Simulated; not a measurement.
# CrS2Li, r2SCAN: a self-consistent calculation at fixed positions

Program: an electronic-structure code (development build), plane waves with its own PAW datasets. The cell is strained, with displaced atoms. It was generated, and needn't be a real material.

## Input

Lengths are in Å, energies in eV and positions fractional. Keys for the starting density, mixing and convergence are left out.

```yaml
crystal:
  lattice:
    - [1.749017, 2.871881, 0.039351]
    - [-1.717367, 2.853608, 0.012357]
    - [0.047021, 0.052002, 5.988417]
  atoms:
    - { symbol: Cr, position: [0.020384, 0.017721, 0.007244] }
    - { symbol: S, position: [0.335513, 0.332108, 0.232338] }
    - { symbol: S, position: [0.714744, 0.652606, 0.783426] }
    - { symbol: Li, position: [0.985603, 0.998757, 0.522803] }
kpoints:
  mp_grid: { grid: [6, 6, 3], shift: [0.5, 0.0, 0.0] }
magnetization:
  spin_polarized: false
scf:
  occupations: { method: cold, width: 0.0251 }
  lower_state_search: "off"
hamiltonian:
  pseudopotentials: { kind: paw }
  xc: r2scan
basis:
  ecutwfc: 500
```

## Result

- Free energy: -5402.5924 eV per cell, -1350.6481 eV per atom (its zero depends on the PAW datasets)
- Energy extrapolated to zero smearing: -5402.5923 eV per cell
- Valence electrons: 29
- k-points at the start of the run: 54
- Spin: not polarised

Electrons near each atom are the smooth valence density's integral over a sphere (radii in Å: Cr 1.40, S 1.32, Li 1.40). The spheres may overlap, only waves up to 11 Å⁻¹ are summed, and the values aren't ionic charges.

| Atom | Electrons |
|---|---|
| Cr 1 | 13.62 |
| S 2 | 5.50 |
| S 3 | 5.54 |
| Li 4 | 2.88 |

Long-wave Fourier components of the smooth valence density, as the integral over the cell of the density times exp(-iG·r), in electrons:

| h k l | d, Å | Re | Im |
|---|---|---|---|
| 0 0 1 | 5.987 | 11.5 | -0.28 |
| 0 0 2 | 2.994 | 6.02 | -0.88 |
| 1 0 0 | 2.979 | 9.18 | -0.70 |
| 0 1 0 | 2.951 | 8.28 | -1.15 |
| 1 1 0 | 2.862 | 7.75 | -1.67 |
| 1 0 1 | 2.691 | 2.68 | -0.54 |
| 0 1 -1 | 2.651 | 9.91 | -0.54 |
| 1 0 -1 | 2.643 | 10.3 | -1.50 |
| 0 1 1 | 2.643 | 2.93 | -1.12 |
| 1 1 1 | 2.600 | 9.15 | -2.76 |
| 1 1 -1 | 2.565 | 3.14 | -1.83 |
| 1 0 2 | 2.136 | 8.49 | -1.87 |
| 0 1 -2 | 2.106 | 9.85 | 0.52 |
| 0 1 2 | 2.097 | 8.68 | -1.86 |

This state isn't known to be the ground state. Spin polarisation was switched off, and a magnetic state may lie much lower.
